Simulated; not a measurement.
# F4S2Yb3, a composed functional: a self-consistent calculation at fixed positions

Program: an electronic-structure code (development build), plane waves with its own PAW datasets. The cell is a slab in vacuum. It was generated, and needn't be a real material.

## Input

Lengths are in Å, energies in eV and positions fractional. Keys for the starting density, mixing and convergence are left out.

```yaml
crystal:
  lattice:
    - [10.078924, 0.0, 0.0]
    - [0.404883, 3.657303, 0.0]
    - [0.0, 0.0, 11.755135]
  atoms:
    - { symbol: F, position: [0.191504, 0.898086, 0.13487] }
    - { symbol: F, position: [0.265692, 0.369039, 0.268323] }
    - { symbol: F, position: [0.914048, 0.009118, 0.158718] }
    - { symbol: F, position: [0.839938, 0.56145, 0.014128] }
    - { symbol: S, position: [0.644278, 0.194991, 0.04452] }
    - { symbol: S, position: [0.499546, 0.685852, 0.246695] }
    - { symbol: Yb, position: [0.116432, 0.835607, 0.284433] }
    - { symbol: Yb, position: [0.330777, 0.353883, 0.097637] }
    - { symbol: Yb, position: [0.755439, 0.585923, 0.219835] }
kpoints:
  mp_grid: { grid: [2, 5, 1], shift: [0.0, 0.0, 0.0] }
magnetization:
  spin_polarized: false
scf:
  occupations: { method: fermi_dirac }
  lower_state_search: "off"
hamiltonian:
  pseudopotentials: { kind: paw }
  xc:
    exchange: { pbe: { weight: 1.0, kappa: 0.772, mu: 0.1468 } }
    correlation: pbesol
basis:
  ecutwfc: 420
```

## Result

- Free energy: -46122.6901 eV per cell, -5124.7433 eV per atom (its zero depends on the PAW datasets)
- Energy extrapolated to zero smearing: -46122.4499 eV per cell
- Valence electrons: 112
- k-points at the start of the run: 6
- Spin: not polarised

Electrons near each atom are the smooth valence density's integral over a sphere (radii in Å: F 0.96, S 1.32, Yb 1.40). The spheres may overlap, only waves up to 11 Å⁻¹ are summed, and the values aren't ionic charges.

| Atom | Electrons |
|---|---|
| F 1 | 6.79 |
| F 2 | 6.75 |
| F 3 | 6.62 |
| F 4 | 6.53 |
| S 5 | 4.90 |
| S 6 | 5.18 |
| Yb 7 | 22.31 |
| Yb 8 | 22.10 |
| Yb 9 | 21.95 |

Long-wave Fourier components of the smooth valence density, as its integral over the cell times exp(-iG·r), in electrons:

| h k l | d, Å | Re | Im |
|---|---|---|---|
| 0 0 1 | 11.755 | 38.5 | -84.4 |
| 1 0 0 | 10.018 | 8.94 | -11.5 |
| 1 0 1 | 7.625 | -17.6 | -10.5 |
| 1 0 -1 | 7.625 | 4.10 | 10.7 |
| 0 0 2 | 5.878 | -36.1 | -34.1 |
| 1 0 2 | 5.069 | -16.1 | 10.8 |
| 1 0 -2 | 5.069 | -11.7 | -7.17 |
| 2 0 0 | 5.009 | -35.6 | 2.77 |
| 2 0 1 | 4.608 | -23.0 | 46.6 |
| 2 0 -1 | 4.608 | -11.0 | -6.44 |
| 0 0 3 | 3.918 | -4.84 | 13.5 |
| 2 0 2 | 3.812 | 33.2 | 38.8 |
| 2 0 -2 | 3.812 | -12.2 | 2.26 |
| 0 1 0 | 3.657 | -16.4 | 11.6 |

This state isn't known to be the ground state.
